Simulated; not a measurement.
# K2Al2Si2O8, r2SCAN: a self-consistent calculation at fixed positions

Program: an electronic-structure code (development build), plane waves with its own PAW datasets. The cell matches entry 9001818 of the Crystallography Open Database, at 1.020 times its volume per atom.

## Input

Lengths are in Å, energies in eV and positions fractional. Keys for the starting density, mixing and convergence are left out.

```yaml
crystal:
  lattice:
    - [2.595498, 4.495531, 0.0]
    - [-2.595498, 4.495531, 0.0]
    - [0.0, 0.0, 8.763391]
  atoms:
    - { symbol: K, position: [0.0, 0.0, 0.25] }
    - { symbol: K, position: [0.0, 0.0, 0.75] }
    - { symbol: Al, position: [0.33333, 0.33334, 0.0594] }
    - { symbol: Al, position: [0.66667, 0.66666, 0.5594] }
    - { symbol: Si, position: [0.33333, 0.33334, 0.4416] }
    - { symbol: Si, position: [0.66667, 0.66666, 0.9416] }
    - { symbol: O, position: [0.616, 0.395, 0.0] }
    - { symbol: O, position: [0.989, 0.616, 0.0] }
    - { symbol: O, position: [0.395, 0.989, 0.0] }
    - { symbol: O, position: [0.011, 0.605, 0.5] }
    - { symbol: O, position: [0.605, 0.384, 0.5] }
    - { symbol: O, position: [0.384, 0.011, 0.5] }
    - { symbol: O, position: [0.33333, 0.33334, 0.26] }
    - { symbol: O, position: [0.66667, 0.66666, 0.76] }
kpoints:
  mp_grid: { grid: [4, 4, 2], shift: [0.0, 0.0, 0.0] }
magnetization:
  spin_polarized: false
scf:
  occupations: { method: methfessel_paxton, width: 0.0675 }
  lower_state_search: "off"
hamiltonian:
  pseudopotentials: { kind: paw }
  xc: r2scan
basis:
  ecutwfc: 500
```

## Result

- Free energy: -10014.0378 eV per cell, -715.2884 eV per atom (its zero depends on the PAW datasets)
- Energy extrapolated to zero smearing: -10014.0378 eV per cell
- Valence electrons: 80
- k-points at the start of the run: 8
- Spin: not polarised

Electrons near each atom are the smooth valence density's integral over a sphere (radii in Å: K 1.40, Al 1.40, Si 1.40, O 0.95). The spheres may overlap, only waves up to 11 Å⁻¹ are summed, and the values aren't ionic charges.

| Atom | Electrons |
|---|---|
| K 1 | 7.83 |
| K 2 | 7.83 |
| Al 3 | 4.64 |
| Al 4 | 4.64 |
| Si 5 | 7.24 |
| Si 6 | 7.24 |
| O 7 | 5.93 |
| O 8 | 5.93 |
| O 9 | 5.93 |
| O 10 | 5.93 |
| O 11 | 5.93 |
| O 12 | 5.93 |
| O 13 | 5.97 |
| O 14 | 5.97 |

Long-wave Fourier components of the smooth valence density, as the integral over the cell of the density times exp(-iG·r), in electrons:

| h k l | d, Å | Re | Im |
|---|---|---|---|
| 0 1 0 | 4.495 | -1.22 | 0.00 |
| 1 0 0 | 4.495 | -1.22 | 0.00 |
| 1 1 0 | 4.495 | -1.22 | 0.00 |
| 0 0 2 | 4.382 | 13.2 | 2.29 |
| 0 1 1 | 4.000 | -10.8 | 2.93 |
| 0 1 -1 | 4.000 | 10.8 | 2.93 |
| 1 0 1 | 4.000 | -10.8 | 2.93 |
| 1 0 -1 | 4.000 | 10.8 | 2.93 |
| 1 1 1 | 4.000 | 10.8 | -2.93 |
| 1 1 -1 | 4.000 | -10.8 | -2.93 |
| 0 1 2 | 3.138 | -11.9 | -0.92 |
| 0 1 -2 | 3.138 | -11.9 | 0.92 |
| 1 0 2 | 3.138 | -11.9 | -0.92 |
| 1 0 -2 | 3.138 | -11.9 | 0.92 |

This state isn't known to be the ground state.
